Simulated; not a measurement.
# GeRbF3, PBEsol with spin-orbit coupling: a self-consistent calculation at fixed positions

Program: an electronic-structure code (development build), plane waves with its own PAW datasets. The cell is a known structure type with other elements put in, at an estimated volume. It was generated, and needn't be a real material.

## Input

Lengths are in Å, energies in eV and positions fractional. Keys for the starting density, mixing and convergence are left out.

```yaml
crystal:
  lattice:
    - [4.78643, 0.0, 0.0]
    - [0.0, 4.78643, 0.0]
    - [0.0, 0.0, 4.78643]
  atoms:
    - { symbol: Ge, position: [0.0, 0.0, 0.0] }
    - { symbol: Rb, position: [0.5, 0.5, 0.5] }
    - { symbol: F, position: [0.5, 0.0, 0.0] }
    - { symbol: F, position: [0.0, 0.5, 0.0] }
    - { symbol: F, position: [0.0, 0.0, 0.5] }
kpoints:
  mp_grid: { grid: [4, 4, 4], shift: [0.5, 0.5, 0.5] }
magnetization:
  noncollinear: true
  spin_orbit: true
scf:
  occupations: { method: fermi_dirac }
hamiltonian:
  pseudopotentials: { kind: paw_fr }
  xc: pbesol
basis:
  ecutwfc: 420
```

## Result

- Free energy: -9874.9401 eV per cell, -1974.9880 eV per atom (its zero depends on the PAW datasets)
- Energy extrapolated to zero smearing: -9874.9401 eV per cell
- Valence electrons: 44
- k-points at the start of the run: 4
- Spin: spinor wavefunctions, with every site's spin moment under 0.01 μB

Electrons near each atom are the smooth valence density's integral over a sphere (radii in Å: Ge 1.40, Rb 1.40, F 0.96). The spheres may overlap, only waves up to 11 Å⁻¹ are summed, and the values aren't ionic charges.

| Atom | Electrons |
|---|---|
| Ge 1 | 12.21 |
| Rb 2 | 7.40 |
| F 3 | 6.61 |
| F 4 | 6.61 |
| F 5 | 6.61 |

Long-wave Fourier components of the smooth valence density, as its integral over the cell times exp(-iG·r), in electrons:

| h k l | d, Å | Re | Im |
|---|---|---|---|
| 0 0 1 | 4.786 | 11.7 | 0.00 |
| 0 1 0 | 4.786 | 11.7 | 0.00 |
| 1 0 0 | 4.786 | 11.7 | 0.00 |
| 0 1 1 | 3.385 | 9.00 | 0.00 |
| 0 1 -1 | 3.385 | 9.00 | 0.00 |
| 1 0 1 | 3.385 | 9.00 | 0.00 |
| 1 0 -1 | 3.385 | 9.00 | 0.00 |
| 1 1 0 | 3.385 | 9.00 | 0.00 |
| 1 -1 0 | 3.385 | 9.00 | 0.00 |
| 1 1 1 | 2.763 | -10.4 | 0.00 |
| 1 1 -1 | 2.763 | -10.4 | 0.00 |
| 1 -1 1 | 2.763 | -10.4 | 0.00 |
| 1 -1 -1 | 2.763 | -10.4 | 0.00 |
| 0 0 2 | 2.393 | 25.4 | 0.00 |

This state isn't known to be the ground state.
